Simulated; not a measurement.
# Pt2ZnHg, HSE06: a self-consistent calculation at fixed positions

Program: an electronic-structure code (development build), plane waves with its own PAW datasets. The cell is a known structure type with other elements put in, then strained and with its atoms displaced. It was generated, and needn't be a real material.

## Input

Lengths are in Å, energies in eV and positions fractional. Keys for the starting density, mixing and convergence are left out.

```yaml
crystal:
  lattice:
    - [3.017515, 0.006098, -0.032637]
    - [0.006098, 2.814367, 0.010712]
    - [-0.081479, 0.026742, 7.36979]
  atoms:
    - { symbol: Pt, position: [0.486854, 0.375017, 0.238203] }
    - { symbol: Pt, position: [0.52696, 0.411273, 0.808178] }
    - { symbol: Zn, position: [0.014574, 0.974297, 0.027362] }
    - { symbol: Hg, position: [0.021377, 0.059642, 0.496098] }
kpoints:
  mp_grid: { grid: [4, 4, 2], shift: [0, 0, 0] }
magnetization:
  spin_polarized: false
scf:
  occupations: { method: fermi_dirac }
hamiltonian:
  pseudopotentials: { kind: paw }
  xc: hse06
basis:
  ecutwfc: 420
```

## Result

The hybrid ran on the mesh above. Its free energy and density were then corrected to a 6×6×3 mesh, by adding the change that a PBE run showed between the two meshes.

- Free energy: -42186.8239 eV per cell, -10546.7060 eV per atom (its zero depends on the PAW datasets)
- Valence electrons: 68
- k-points at the start of the run: 20
- Spin: not polarised

Electrons near each atom are the smooth valence density's integral over a sphere (radii in Å: Pt 1.40, Zn 1.40, Hg 1.40). The spheres may overlap, only waves up to 11 Å⁻¹ are summed, and the values aren't ionic charges.

| Atom | Electrons |
|---|---|
| Pt 1 | 17.26 |
| Pt 2 | 17.01 |
| Zn 3 | 11.81 |
| Hg 4 | 18.79 |

Long-wave Fourier components of the smooth valence density, as its integral over the cell times exp(-iG·r), in electrons:

| h k l | d, Å | Re | Im |
|---|---|---|---|
| 0 0 1 | 7.368 | -0.18 | -3.39 |
| 0 0 2 | 3.684 | 1.02 | 4.23 |
| 1 0 0 | 3.017 | -0.83 | -1.52 |
| 0 1 0 | 2.814 | 3.19 | -15.7 |
| 1 0 -1 | 2.814 | -5.43 | 2.32 |
| 1 0 1 | 2.771 | -10.5 | 0.46 |
| 0 1 1 | 2.636 | -7.98 | 0.58 |
| 0 1 -1 | 2.623 | -4.10 | 5.35 |
| 0 0 3 | 2.456 | -13.4 | 0.10 |
| 1 0 -2 | 2.360 | 31.9 | 3.90 |
| 1 0 2 | 2.309 | 28.7 | -8.27 |
| 0 1 2 | 2.245 | 27.7 | 0.61 |
| 0 1 -2 | 2.228 | 22.6 | 11.4 |
| 1 1 0 | 2.062 | 24.2 | 4.18 |

This state isn't known to be the ground state.
